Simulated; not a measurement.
# Se2Au3Co2O6, r2SCAN: a self-consistent calculation at fixed positions

Program: an electronic-structure code (development build), plane waves with its own PAW datasets. The cell is a known structure type with other elements put in, at an estimated volume. It was generated, and needn't be a real material.

## Input

Lengths are in Å, energies in eV and positions fractional. Keys for the starting density, mixing and convergence are left out.

```yaml
crystal:
  lattice:
    - [4.379366, 3.047462, 0.0]
    - [4.379366, -3.047462, 0.0]
    - [2.571351, 0.0, -6.974445]
  atoms:
    - { symbol: Se, position: [0.84244, 0.84244, 0.73715] }
    - { symbol: Se, position: [0.15756, 0.15756, 0.26285] }
    - { symbol: Au, position: [0.0, 0.0, 0.0] }
    - { symbol: Au, position: [0.43034, 0.43034, 0.82039] }
    - { symbol: Au, position: [0.56966, 0.56966, 0.17961] }
    - { symbol: Co, position: [0.28908, 0.28908, 0.62983] }
    - { symbol: Co, position: [0.71092, 0.71092, 0.37017] }
    - { symbol: O, position: [0.72895, 0.11095, 0.8494] }
    - { symbol: O, position: [0.88905, 0.27105, 0.1506] }
    - { symbol: O, position: [0.27105, 0.88905, 0.1506] }
    - { symbol: O, position: [0.11095, 0.72895, 0.8494] }
    - { symbol: O, position: [0.3508, 0.3508, 0.1343] }
    - { symbol: O, position: [0.6492, 0.6492, 0.8657] }
kpoints:
  mp_grid: { grid: [4, 4, 3], shift: [0.5, 0.5, 0.0] }
magnetization:
  spin_polarized: false
scf:
  occupations: { method: fermi_dirac }
  lower_state_search: "off"
hamiltonian:
  pseudopotentials: { kind: paw }
  xc: r2scan
basis:
  ecutwfc: 500
```

## Result

- Free energy: -64092.9421 eV per cell, -4930.2263 eV per atom (its zero depends on the PAW datasets)
- Energy extrapolated to zero smearing: -64092.7199 eV per cell
- Valence electrons: 159
- k-points at the start of the run: 16
- Spin: not polarised

Electrons near each atom are the smooth valence density's integral over a sphere (radii in Å: Se 1.40, Au 1.40, Co 1.39, O 0.95). The spheres may overlap, only waves up to 11 Å⁻¹ are summed, and the values aren't ionic charges.

| Atom | Electrons |
|---|---|
| Se 1 | 17.17 |
| Se 2 | 17.17 |
| Au 3 | 18.88 |
| Au 4 | 18.67 |
| Au 5 | 18.67 |
| Co 6 | 16.46 |
| Co 7 | 16.46 |
| O 8 | 6.01 |
| O 9 | 6.01 |
| O 10 | 6.01 |
| O 11 | 6.01 |
| O 12 | 5.96 |
| O 13 | 5.96 |

Long-wave Fourier components of the smooth valence density, as its integral over the cell times exp(-iG·r), in electrons:

| h k l | d, Å | Re | Im |
|---|---|---|---|
| 0 0 1 | 6.974 | 28.3 | 0.00 |
| 0 1 0 | 4.896 | -5.02 | 0.00 |
| 1 0 0 | 4.896 | -5.02 | 0.00 |
| 0 1 1 | 4.463 | 8.41 | 0.00 |
| 1 0 1 | 4.463 | 8.41 | 0.00 |
| 1 1 1 | 4.239 | -15.1 | 0.00 |
| 1 1 0 | 4.109 | 5.33 | 0.00 |
| 0 1 -1 | 3.667 | 4.94 | 0.00 |
| 1 0 -1 | 3.667 | 4.94 | 0.00 |
| 0 0 2 | 3.487 | -35.3 | 0.00 |
| 1 1 2 | 3.276 | 5.16 | 0.00 |
| 0 1 2 | 3.165 | -10.6 | 0.00 |
| 1 0 2 | 3.165 | -10.6 | 0.00 |
| 1 1 -1 | 3.102 | 89.3 | 0.00 |

This state isn't known to be the ground state.
